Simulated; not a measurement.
# O5Li5Bi, a composed functional: a self-consistent calculation at fixed positions

Program: an electronic-structure code (development build), plane waves with its own PAW datasets. The cell is a crystal's, with a point defect. It was generated, and needn't be a real material.

## Input

Lengths are in Å, energies in eV and positions fractional. Keys for the starting density, mixing and convergence are left out.

```yaml
crystal:
  lattice:
    - [0.008316, 4.260501, -0.058942]
    - [4.87954, -2.120263, -0.01725]
    - [1.995551, 0.083556, -5.686218]
  atoms:
    - { symbol: O, position: [0.516434, 0.962606, 0.903821] }
    - { symbol: O, position: [0.852306, 0.690248, 0.326886] }
    - { symbol: Li, position: [0.273808, 0.633527, 0.368775] }
    - { symbol: Li, position: [0.935343, 0.970894, 0.037182] }
    - { symbol: Li, position: [0.743229, 0.497361, 0.656426] }
    - { symbol: O, position: [0.123483, 0.289689, 0.620367] }
    - { symbol: Li, position: [0.958188, 0.920731, 0.485668] }
    - { symbol: Li, position: [0.622139, 0.346989, 0.126068] }
    - { symbol: O, position: [0.811961, 0.684465, 0.89031] }
    - { symbol: O, position: [0.145037, 0.28098, 0.145868] }
    - { symbol: Bi, position: [0.256613, 0.551404, 0.86667] }
kpoints:
  mp_grid: { grid: [5, 4, 3], shift: [0.5, 0.5, 0.0] }
magnetization:
  spin_polarized: false
scf:
  occupations: { method: cold, width: 0.1794 }
  lower_state_search: "off"
hamiltonian:
  pseudopotentials: { kind: paw }
  xc: { exchange: slater, correlation: pbe }
basis:
  ecutwfc: 420
```

## Result

- Free energy: -15718.3777 eV per cell, -1428.9434 eV per atom (its zero depends on the PAW datasets)
- Energy extrapolated to zero smearing: -15718.3865 eV per cell
- Valence electrons: 60
- k-points at the start of the run: 30
- Spin: not polarised

Electrons near each atom are the smooth valence density's integral over a sphere (radii in Å: O 0.95, Li 1.40, Bi 1.40). The spheres may overlap, only waves up to 11 Å⁻¹ are summed, and the values aren't ionic charges.

| Atom | Electrons |
|---|---|
| O 1 | 5.46 |
| O 2 | 5.58 |
| Li 3 | 3.49 |
| Li 4 | 4.35 |
| Li 5 | 3.80 |
| O 6 | 5.44 |
| Li 7 | 3.73 |
| Li 8 | 3.80 |
| O 9 | 5.61 |
| O 10 | 5.84 |
| Bi 11 | 13.63 |

Long-wave Fourier components of the smooth valence density, as the integral over the cell of the density times exp(-iG·r), in electrons:

| h k l | d, Å | Re | Im |
|---|---|---|---|
| 0 0 1 | 5.665 | 12.3 | 7.74 |
| 0 1 0 | 4.593 | -12.5 | 5.55 |
| 0 1 1 | 4.368 | -3.27 | -2.45 |
| 1 -1 0 | 3.872 | 7.29 | 8.54 |
| 1 0 0 | 3.856 | 8.52 | -5.00 |
| 1 0 1 | 3.470 | -1.38 | -6.32 |
| 1 -1 -1 | 3.389 | 3.99 | 9.90 |
| 0 1 -1 | 3.090 | 1.41 | 4.96 |
| 1 -1 1 | 3.034 | -9.31 | -0.07 |
| 1 0 -1 | 2.964 | -8.86 | 1.73 |
| 0 1 2 | 2.890 | -15.0 | -2.89 |
| 0 0 2 | 2.833 | 0.68 | 8.35 |
| 1 1 1 | 2.563 | -2.86 | 1.88 |
| 1 -2 -1 | 2.538 | -3.12 | -0.35 |

This state isn't known to be the ground state.
